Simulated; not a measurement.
# Cu4Ag4S4, a composed functional: a self-consistent calculation at fixed positions

Program: an electronic-structure code (development build), plane waves with its own PAW datasets. The cell matches entry 9011277 of the Crystallography Open Database, at 0.980 times its volume per atom.

## Input

Lengths are in Å, energies in eV and positions fractional. Keys for the starting density, mixing and convergence are left out.

```yaml
crystal:
  lattice:
    - [4.01541833, 0.0, 0.0]
    - [0.0, 6.54587377, 0.0]
    - [0.0, 0.0, 7.8607095]
  atoms:
    - { symbol: Cu, position: [0.0, 0.569, 0.72] }
    - { symbol: Cu, position: [0.0, 0.431, 0.22] }
    - { symbol: Cu, position: [0.5, 0.075, 0.738] }
    - { symbol: Cu, position: [0.5, 0.925, 0.238] }
    - { symbol: Ag, position: [0.0, 0.944, 0.5] }
    - { symbol: Ag, position: [0.0, 0.056, 0.0] }
    - { symbol: Ag, position: [0.5, 0.427, 0.9636] }
    - { symbol: Ag, position: [0.5, 0.573, 0.4636] }
    - { symbol: S, position: [0.0, 0.202, 0.712] }
    - { symbol: S, position: [0.0, 0.798, 0.212] }
    - { symbol: S, position: [0.5, 0.722, 0.768] }
    - { symbol: S, position: [0.5, 0.278, 0.268] }
kpoints:
  mp_grid: { grid: [5, 3, 3], shift: [0.5, 0.0, 0.5] }
magnetization:
  spin_polarized: false
scf:
  occupations: { method: fermi_dirac }
  lower_state_search: "off"
hamiltonian:
  pseudopotentials: { kind: paw }
  xc: { exchange: pbe, correlation: pbe }
basis:
  ecutwfc: 420
```

## Result

- Free energy: -60472.0820 eV per cell, -5039.3402 eV per atom (its zero depends on the PAW datasets)
- Energy extrapolated to zero smearing: -60472.0807 eV per cell
- Valence electrons: 176
- k-points at the start of the run: 12
- Spin: not polarised

Electrons near each atom are the smooth valence density's integral over a sphere (radii in Å: Cu 1.40, Ag 1.40, S 1.32). The spheres may overlap, only waves up to 11 Å⁻¹ are summed, and the values aren't ionic charges.

| Atom | Electrons |
|---|---|
| Cu 1 | 18.64 |
| Cu 2 | 18.64 |
| Cu 3 | 18.87 |
| Cu 4 | 18.87 |
| Ag 5 | 18.08 |
| Ag 6 | 18.08 |
| Ag 7 | 18.00 |
| Ag 8 | 18.00 |
| S 9 | 5.61 |
| S 10 | 5.61 |
| S 11 | 5.45 |
| S 12 | 5.45 |

Long-wave Fourier components of the smooth valence density, as the integral over the cell of the density times exp(-iG·r), in electrons:

| h k l | d, Å | Re | Im |
|---|---|---|---|
| 0 1 0 | 6.546 | 2.07 | 0.00 |
| 0 1 1 | 5.030 | 4.13 | -23.6 |
| 0 1 -1 | 5.030 | -4.13 | -23.6 |
| 0 0 2 | 3.930 | -19.5 | -5.38 |
| 1 1 0 | 3.423 | -1.79 | 0.00 |
| 1 -1 0 | 3.423 | -1.79 | 0.00 |
| 0 1 2 | 3.370 | 1.93 | -5.70 |
| 0 1 -2 | 3.370 | 1.93 | 5.70 |
| 0 2 0 | 3.273 | 63.4 | 0.00 |
| 1 1 1 | 3.138 | -17.7 | -0.44 |
| 1 1 -1 | 3.138 | 17.7 | -0.44 |
| 1 -1 1 | 3.138 | 17.7 | 0.44 |
| 1 -1 -1 | 3.138 | -17.7 | 0.44 |
| 0 2 1 | 3.022 | 45.6 | 9.64 |

This state isn't known to be the ground state.
